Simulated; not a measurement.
# B2Lu, a composed functional: a self-consistent calculation at fixed positions

Program: an electronic-structure code (development build), plane waves with its own PAW datasets. The cell matches entry 1510749 of the Crystallography Open Database, at 0.987 times its volume per atom.

## Input

Lengths are in Å, energies in eV and positions fractional. Keys for the starting density, mixing and convergence are left out.

```yaml
crystal:
  lattice:
    - [3.23048959, 0.0, 0.0]
    - [-1.61524479, 2.79768643, 0.0]
    - [0.0, 0.0, 3.69043754]
  atoms:
    - { symbol: B, position: [0.3333, 0.6667, 0.5] }
    - { symbol: B, position: [0.6666, 0.3333, 0.5] }
    - { symbol: Lu, position: [0.0, 0.0, 0.0] }
kpoints:
  mp_grid: { grid: [6, 6, 5], shift: [0.0, 0.0, 0.0] }
magnetization:
  spin_polarized: false
scf:
  occupations: { method: cold, width: 0.0301 }
  lower_state_search: "off"
hamiltonian:
  pseudopotentials: { kind: paw }
  xc:
    exchange: { pbe: { weight: 1.0, kappa: 0.999, mu: 0.1137 } }
    correlation: pbesol
basis:
  ecutwfc: 420
```

## Result

- Free energy: -14905.6933 eV per cell, -4968.5644 eV per atom (its zero depends on the PAW datasets)
- Energy extrapolated to zero smearing: -14905.6935 eV per cell
- Valence electrons: 31
- k-points at the start of the run: 39
- Spin: not polarised

Electrons near each atom are the smooth valence density's integral over a sphere (radii in Å: B 1.15, Lu 1.40). The spheres may overlap, only waves up to 11 Å⁻¹ are summed, and the values aren't ionic charges.

| Atom | Electrons |
|---|---|
| B 1 | 3.05 |
| B 2 | 3.05 |
| Lu 3 | 23.24 |

Long-wave Fourier components of the smooth valence density, as its integral over the cell times exp(-iG·r), in electrons:

| h k l | d, Å | Re | Im |
|---|---|---|---|
| 0 0 1 | 3.690 | 15.6 | 0.00 |
| 0 1 0 | 2.798 | 15.2 | 0.00 |
| 1 -1 0 | 2.798 | 15.2 | 0.00 |
| 1 0 0 | 2.798 | 15.2 | 0.00 |
| 0 1 1 | 2.229 | 14.6 | 0.00 |
| 0 1 -1 | 2.229 | 14.6 | 0.00 |
| 1 -1 1 | 2.229 | 14.6 | 0.00 |
| 1 -1 -1 | 2.229 | 14.6 | 0.00 |
| 1 0 1 | 2.229 | 14.6 | 0.00 |
| 1 0 -1 | 2.229 | 14.6 | 0.00 |
| 0 0 2 | 1.845 | 12.0 | 0.00 |
| 1 -2 0 | 1.615 | 9.78 | 0.00 |
| 1 1 0 | 1.615 | 9.78 | 0.00 |
| 2 -1 0 | 1.615 | 9.78 | 0.00 |

This state isn't known to be the ground state.
